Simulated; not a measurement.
# Ca2Cr2O8, PBE: a self-consistent calculation at fixed positions

Program: an electronic-structure code (development build), plane waves with its own PAW datasets. The cell is strained, with displaced atoms. It was generated, and needn't be a real material.

## Input

Lengths are in Å, energies in eV and positions fractional. Keys for the starting density, mixing and convergence are left out.

```yaml
crystal:
  lattice:
    - [-3.663374, 3.670591, 3.154872]
    - [3.456685, -3.81968, 3.089005]
    - [3.689166, 3.845472, -3.325361]
  atoms:
    - { symbol: Ca, position: [0.010661, 0.004548, 0.990478] }
    - { symbol: Ca, position: [0.76172, 0.263871, 0.497481] }
    - { symbol: Cr, position: [0.504757, 0.490971, 0.003021] }
    - { symbol: Cr, position: [0.263499, 0.764259, 0.508472] }
    - { symbol: O, position: [0.499303, 0.327416, 0.163754] }
    - { symbol: O, position: [0.084565, 0.42362, 0.341349] }
    - { symbol: O, position: [0.165408, 0.329347, 0.823971] }
    - { symbol: O, position: [0.098175, 0.760059, 0.674245] }
    - { symbol: O, position: [0.233462, 0.916234, 0.329484] }
    - { symbol: O, position: [0.665086, 0.492941, 0.829266] }
    - { symbol: O, position: [0.595913, 0.933117, 0.67886] }
    - { symbol: O, position: [0.654652, 0.823208, 0.165257] }
kpoints:
  mp_grid: { grid: [4, 4, 4], shift: [0.0, 0.5, 0.0] }
magnetization:
  spin_polarized: false
scf:
  occupations: { method: fermi_dirac }
  lower_state_search: "off"
hamiltonian:
  pseudopotentials: { kind: paw }
  xc: pbe
basis:
  ecutwfc: 420
```

## Result

- Free energy: -14936.5674 eV per cell, -1244.7140 eV per atom (its zero depends on the PAW datasets)
- Energy extrapolated to zero smearing: -14936.5674 eV per cell
- Valence electrons: 96
- k-points at the start of the run: 32
- Spin: not polarised

Electrons near each atom are the smooth valence density's integral over a sphere (radii in Å: Ca 1.40, Cr 1.40, O 0.95). The spheres may overlap, only waves up to 11 Å⁻¹ are summed, and the values aren't ionic charges.

| Atom | Electrons |
|---|---|
| Ca 1 | 8.49 |
| Ca 2 | 8.48 |
| Cr 3 | 17.58 |
| Cr 4 | 17.50 |
| O 5 | 5.77 |
| O 6 | 5.84 |
| O 7 | 5.72 |
| O 8 | 5.78 |
| O 9 | 5.66 |
| O 10 | 5.74 |
| O 11 | 5.77 |
| O 12 | 5.85 |

Long-wave Fourier components of the smooth valence density, as its integral over the cell times exp(-iG·r), in electrons:

| h k l | d, Å | Re | Im |
|---|---|---|---|
| 0 0 1 | 5.184 | 0.21 | 1.48 |
| 1 -1 0 | 5.160 | -0.27 | -2.08 |
| 0 1 -1 | 4.907 | -7.44 | -8.87 |
| 1 0 -1 | 4.853 | -8.53 | 6.91 |
| 1 0 0 | 4.689 | -7.62 | -7.86 |
| 0 1 0 | 4.546 | -6.47 | 5.90 |
| 1 -1 1 | 3.755 | 42.8 | -1.92 |
| 1 -1 -1 | 3.567 | 42.7 | -0.59 |
| 1 1 -1 | 3.114 | 0.35 | 1.01 |
| 0 1 -2 | 3.028 | -12.2 | 9.27 |
| 1 0 -2 | 2.964 | -9.93 | -12.8 |
| 1 -2 1 | 2.940 | -12.0 | -9.89 |
| 2 -1 0 | 2.915 | -11.4 | 10.8 |
| 2 -1 -1 | 2.905 | -9.63 | -11.8 |

This state isn't known to be the ground state.
